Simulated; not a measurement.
# YbSn6Nb6, PBE: a self-consistent calculation at fixed positions

Program: an electronic-structure code (development build), plane waves with its own PAW datasets. The cell is a known structure type with other elements put in, then strained and with its atoms displaced. It was generated, and needn't be a real material.

## Input

Lengths are in Å, energies in eV and positions fractional. Keys for the starting density, mixing and convergence are left out.

```yaml
crystal:
  lattice:
    - [5.839637, 0.010537, -0.006194]
    - [-2.910693, 5.044749, 0.009129]
    - [-0.010248, 0.011525, 9.640133]
  atoms:
    - { symbol: Yb, position: [0.002174, 0.000954, 0.974312] }
    - { symbol: Sn, position: [0.332996, 0.680935, 0.514743] }
    - { symbol: Sn, position: [0.649875, 0.327844, 0.492927] }
    - { symbol: Sn, position: [0.336718, 0.666933, 0.016972] }
    - { symbol: Sn, position: [0.687577, 0.342363, 0.002382] }
    - { symbol: Sn, position: [0.0045, 0.00397, 0.326947] }
    - { symbol: Sn, position: [0.96245, 0.973989, 0.666401] }
    - { symbol: Nb, position: [0.003824, 0.521765, 0.25348] }
    - { symbol: Nb, position: [0.471007, 0.983183, 0.241231] }
    - { symbol: Nb, position: [0.518277, 0.512401, 0.240741] }
    - { symbol: Nb, position: [0.526073, 0.035873, 0.743123] }
    - { symbol: Nb, position: [0.009614, 0.517725, 0.739658] }
    - { symbol: Nb, position: [0.532988, 0.534172, 0.738077] }
kpoints:
  mp_grid: { grid: [4, 4, 2], shift: [0.0, 0.0, 0.5] }
magnetization:
  spin_polarized: false
scf:
  occupations: { method: fermi_dirac }
  lower_state_search: "off"
hamiltonian:
  pseudopotentials: { kind: paw }
  xc: pbe
basis:
  ecutwfc: 420
```

## Result

- Free energy: -77255.7359 eV per cell, -5942.7489 eV per atom (its zero depends on the PAW datasets)
- Energy extrapolated to zero smearing: -77255.5746 eV per cell
- Valence electrons: 186
- k-points at the start of the run: 16
- Spin: not polarised

Electrons near each atom are the smooth valence density's integral over a sphere (radii in Å: Yb 1.40, Sn 1.40, Nb 1.40). The spheres may overlap, only waves up to 11 Å⁻¹ are summed, and the values aren't ionic charges.

| Atom | Electrons |
|---|---|
| Yb 1 | 21.99 |
| Sn 2 | 12.43 |
| Sn 3 | 12.40 |
| Sn 4 | 12.48 |
| Sn 5 | 12.43 |
| Sn 6 | 12.32 |
| Sn 7 | 12.44 |
| Nb 8 | 11.40 |
| Nb 9 | 11.41 |
| Nb 10 | 11.38 |
| Nb 11 | 11.38 |
| Nb 12 | 11.38 |
| Nb 13 | 11.43 |

Long-wave Fourier components of the smooth valence density, as its integral over the cell times exp(-iG·r), in electrons:

| h k l | d, Å | Re | Im |
|---|---|---|---|
| 0 0 1 | 9.640 | 8.79 | 2.43 |
| 1 0 0 | 5.063 | 0.68 | 4.38 |
| 0 1 0 | 5.050 | 0.95 | 6.35 |
| 1 -1 0 | 5.048 | -0.29 | -3.13 |
| 0 0 2 | 4.820 | -8.06 | -3.31 |
| 1 0 -1 | 4.484 | 16.3 | -3.43 |
| 1 0 1 | 4.481 | 4.68 | 3.03 |
| 0 1 1 | 4.478 | 8.59 | 2.44 |
| 1 -1 -1 | 4.477 | 11.6 | -2.31 |
| 0 1 -1 | 4.469 | 8.70 | -4.18 |
| 1 -1 1 | 4.466 | 7.17 | 4.04 |
| 1 0 -2 | 3.492 | 5.52 | -12.5 |
| 1 -1 -2 | 3.491 | -0.05 | -5.51 |
| 0 1 2 | 3.491 | 10.7 | 4.20 |

This state isn't known to be the ground state.
